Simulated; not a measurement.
# K2NiClO2, RPBE: a self-consistent calculation at fixed positions

Program: an electronic-structure code (development build), plane waves with its own PAW datasets. The cell is a known structure type with other elements put in, at an estimated volume. It was generated, and needn't be a real material.

## Input

Lengths are in Å, energies in eV and positions fractional. Keys for the starting density, mixing and convergence are left out.

```yaml
crystal:
  lattice:
    - [2.14170562, 3.70954038, 0.0]
    - [-2.14170562, 3.70954038, 0.0]
    - [0.0, -2.47302726, 9.56668363]
  atoms:
    - { symbol: K, position: [0.255, 0.255, 0.765] }
    - { symbol: K, position: [0.745, 0.745, 0.235] }
    - { symbol: Ni, position: [0.5, 0.5, 0.5] }
    - { symbol: Cl, position: [0.0, 0.0, 0.0] }
    - { symbol: O, position: [0.437, 0.437, 0.311] }
    - { symbol: O, position: [0.563, 0.563, 0.689] }
kpoints:
  mp_grid: { grid: [5, 5, 2], shift: [0.0, 0.0, 0.5] }
magnetization:
  spin_polarized: false
scf:
  occupations: { method: fermi_dirac }
  lower_state_search: "off"
hamiltonian:
  pseudopotentials: { kind: paw }
  xc: rpbe
basis:
  ecutwfc: 420
```

## Result

- Free energy: -11151.3227 eV per cell, -1858.5538 eV per atom (its zero depends on the PAW datasets)
- Energy extrapolated to zero smearing: -11151.1727 eV per cell
- Valence electrons: 55
- k-points at the start of the run: 15
- Spin: not polarised

Electrons near each atom are the smooth valence density's integral over a sphere (radii in Å: K 1.40, Ni 1.38, Cl 1.28, O 0.95). The spheres may overlap, only waves up to 11 Å⁻¹ are summed, and the values aren't ionic charges.

| Atom | Electrons |
|---|---|
| K 1 | 7.88 |
| K 2 | 7.88 |
| Ni 3 | 17.89 |
| Cl 4 | 6.16 |
| O 5 | 5.49 |
| O 6 | 5.49 |

Long-wave Fourier components of the smooth valence density, as its integral over the cell times exp(-iG·r), in electrons:

| h k l | d, Å | Re | Im |
|---|---|---|---|
| 0 0 1 | 9.567 | -13.5 | 0.00 |
| 1 1 -1 | 3.679 | -19.7 | 0.00 |
| 0 1 0 | 3.679 | -19.7 | 0.00 |
| 1 0 0 | 3.679 | -19.7 | 0.00 |
| 1 1 0 | 3.591 | 14.2 | 0.00 |
| 0 1 -1 | 3.591 | 14.2 | 0.00 |
| 1 0 -1 | 3.591 | 14.2 | 0.00 |
| 1 1 -2 | 3.295 | 28.8 | 0.00 |
| 0 1 1 | 3.295 | 28.8 | 0.00 |
| 1 0 1 | 3.295 | 28.8 | 0.00 |
| 0 0 3 | 3.189 | -4.55 | 0.00 |
| 0 1 -2 | 3.116 | -7.94 | 0.00 |
| 1 1 1 | 3.116 | -7.94 | 0.00 |
| 1 0 -2 | 3.116 | -7.94 | 0.00 |

This state isn't known to be the ground state.
